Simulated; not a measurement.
# S4SnCdCu2, r2SCAN: a self-consistent calculation at fixed positions

Program: an electronic-structure code (development build), plane waves with its own PAW datasets. The cell is a known structure type with other elements put in, at an estimated volume. It was generated, and needn't be a real material.

## Input

Lengths are in Å, energies in eV and positions fractional. Keys for the starting density, mixing and convergence are left out.

```yaml
crystal:
  lattice:
    - [0.0, 5.55422072, 0.0]
    - [5.55422072, 0.0, 0.0]
    - [2.77711085, 2.77711085, -5.42878229]
  atoms:
    - { symbol: S, position: [0.39975, 0.39975, 0.7247] }
    - { symbol: S, position: [0.60025, 0.12445, 0.2753] }
    - { symbol: S, position: [0.87555, 0.87555, 0.7247] }
    - { symbol: S, position: [0.12445, 0.60025, 0.2753] }
    - { symbol: Sn, position: [0.5, 0.5, 0.0] }
    - { symbol: Cd, position: [0.0, 0.0, 0.0] }
    - { symbol: Cu, position: [0.75, 0.25, 0.5] }
    - { symbol: Cu, position: [0.25, 0.75, 0.5] }
kpoints:
  mp_grid: { grid: [4, 4, 4], shift: [0.0, 0.0, 0.0] }
magnetization:
  spin_polarized: false
scf:
  occupations: { method: fermi_dirac }
  lower_state_search: "off"
hamiltonian:
  pseudopotentials: { kind: paw }
  xc: r2scan
basis:
  ecutwfc: 500
```

## Result

- Free energy: -31196.7366 eV per cell, -3899.5921 eV per atom (its zero depends on the PAW datasets)
- Energy extrapolated to zero smearing: -31196.7339 eV per cell
- Valence electrons: 96
- k-points at the start of the run: 13
- Spin: not polarised

Electrons near each atom are the smooth valence density's integral over a sphere (radii in Å: S 1.32, Sn 1.40, Cd 1.40, Cu 1.40). The spheres may overlap, only waves up to 11 Å⁻¹ are summed, and the values aren't ionic charges.

| Atom | Electrons |
|---|---|
| S 1 | 5.47 |
| S 2 | 5.47 |
| S 3 | 5.47 |
| S 4 | 5.47 |
| Sn 5 | 12.37 |
| Cd 6 | 18.70 |
| Cu 7 | 18.73 |
| Cu 8 | 18.73 |

Long-wave Fourier components of the smooth valence density, as its integral over the cell times exp(-iG·r), in electrons:

| h k l | d, Å | Re | Im |
|---|---|---|---|
| 0 0 1 | 5.429 | -8.91 | 0.00 |
| 1 0 0 | 4.945 | 5.07 | 0.00 |
| 0 1 0 | 4.945 | 5.07 | 0.00 |
| 0 1 1 | 4.945 | 5.07 | 0.00 |
| 1 0 1 | 4.945 | 5.07 | 0.00 |
| 1 1 1 | 3.927 | -6.90 | 0.00 |
| 1 -1 0 | 3.927 | -6.90 | 0.00 |
| 1 1 0 | 3.182 | 52.3 | 11.4 |
| 1 -1 -1 | 3.182 | 52.3 | -11.4 |
| 1 1 2 | 3.182 | 52.3 | -11.4 |
| 1 -1 1 | 3.182 | 52.3 | 11.4 |
| 0 1 2 | 3.032 | 6.15 | 0.00 |
| 0 1 -1 | 3.032 | 6.15 | 0.00 |
| 1 0 2 | 3.032 | 6.15 | 0.00 |

This state isn't known to be the ground state.
